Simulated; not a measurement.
# C2SH6, r2SCAN: a self-consistent calculation at fixed positions

Program: an electronic-structure code (development build), plane waves with its own PAW datasets. The system is an isolated atom, molecule or cluster in a periodic box.

## Input

Lengths are in Å, energies in eV and positions fractional. Keys for the starting density, mixing and convergence are left out.

```yaml
crystal:
  lattice:
    - [13.113798, 0.0, 0.0]
    - [0.0, 13.428386, 0.0]
    - [0.0, 0.0, 15.246607]
  atoms:
    - { symbol: C, position: [0.475683818, 0.483171101, 0.588435516] }
    - { symbol: S, position: [0.414545163, 0.522552088, 0.487189546] }
    - { symbol: C, position: [0.527175886, 0.522311269, 0.419923057] }
    - { symbol: H, position: [0.432793561, 0.511671248, 0.643444485] }
    - { symbol: H, position: [0.551421694, 0.514167689, 0.590980357] }
    - { symbol: H, position: [0.480324347, 0.404833595, 0.592646649] }
    - { symbol: H, position: [0.512534186, 0.494184627, 0.356555515] }
    - { symbol: H, position: [0.55855815, 0.595166405, 0.415163639] }
    - { symbol: H, position: [0.585454837, 0.473692359, 0.449246799] }
kpoints:
  mp_grid: { grid: [1, 1, 1], shift: [0.0, 0.0, 0.0] }
magnetization:
  spin_polarized: false
scf:
  occupations: { method: fermi_dirac }
  lower_state_search: "off"
hamiltonian:
  pseudopotentials: { kind: paw }
  xc: r2scan
basis:
  ecutwfc: 500
```

## Result

- Free energy: -1505.8424 eV per cell, -167.3158 eV per atom (its zero depends on the PAW datasets)
- Energy extrapolated to zero smearing: -1505.8424 eV per cell
- Valence electrons: 20
- k-points at the start of the run: 1
- Spin: not polarised

Electrons near each atom are the smooth valence density's integral over a sphere (radii in Å: C 1.06, S 1.32, H 0.66). The spheres may overlap, only waves up to 11 Å⁻¹ are summed, and the values aren't ionic charges.

| Atom | Electrons |
|---|---|
| C 1 | 4.57 |
| S 2 | 5.70 |
| C 3 | 4.59 |
| H 4 | 0.89 |
| H 5 | 0.89 |
| H 6 | 0.93 |
| H 7 | 0.92 |
| H 8 | 0.91 |
| H 9 | 0.87 |

Long-wave Fourier components of the smooth valence density, as its integral over the cell times exp(-iG·r), in electrons:

| h k l | d, Å | Re | Im |
|---|---|---|---|
| 0 0 1 | 15.247 | -17.2 | -0.06 |
| 0 1 0 | 13.428 | -18.9 | 0.94 |
| 1 0 0 | 13.114 | -18.1 | -2.29 |
| 0 1 1 | 10.077 | 17.2 | -0.86 |
| 0 1 -1 | 10.077 | 15.4 | -0.94 |
| 1 0 1 | 9.942 | 16.5 | 2.16 |
| 1 0 -1 | 9.942 | 14.6 | 2.20 |
| 1 1 0 | 9.382 | 17.2 | 1.41 |
| 1 -1 0 | 9.382 | 17.0 | 2.93 |
| 1 1 1 | 7.990 | -16.5 | -1.27 |
| 1 1 -1 | 7.990 | -13.0 | -1.38 |
| 1 -1 1 | 7.990 | -14.6 | -2.80 |
| 1 -1 -1 | 7.990 | -14.5 | -2.80 |
| 0 0 2 | 7.623 | 10.5 | 0.39 |

This state isn't known to be the ground state.
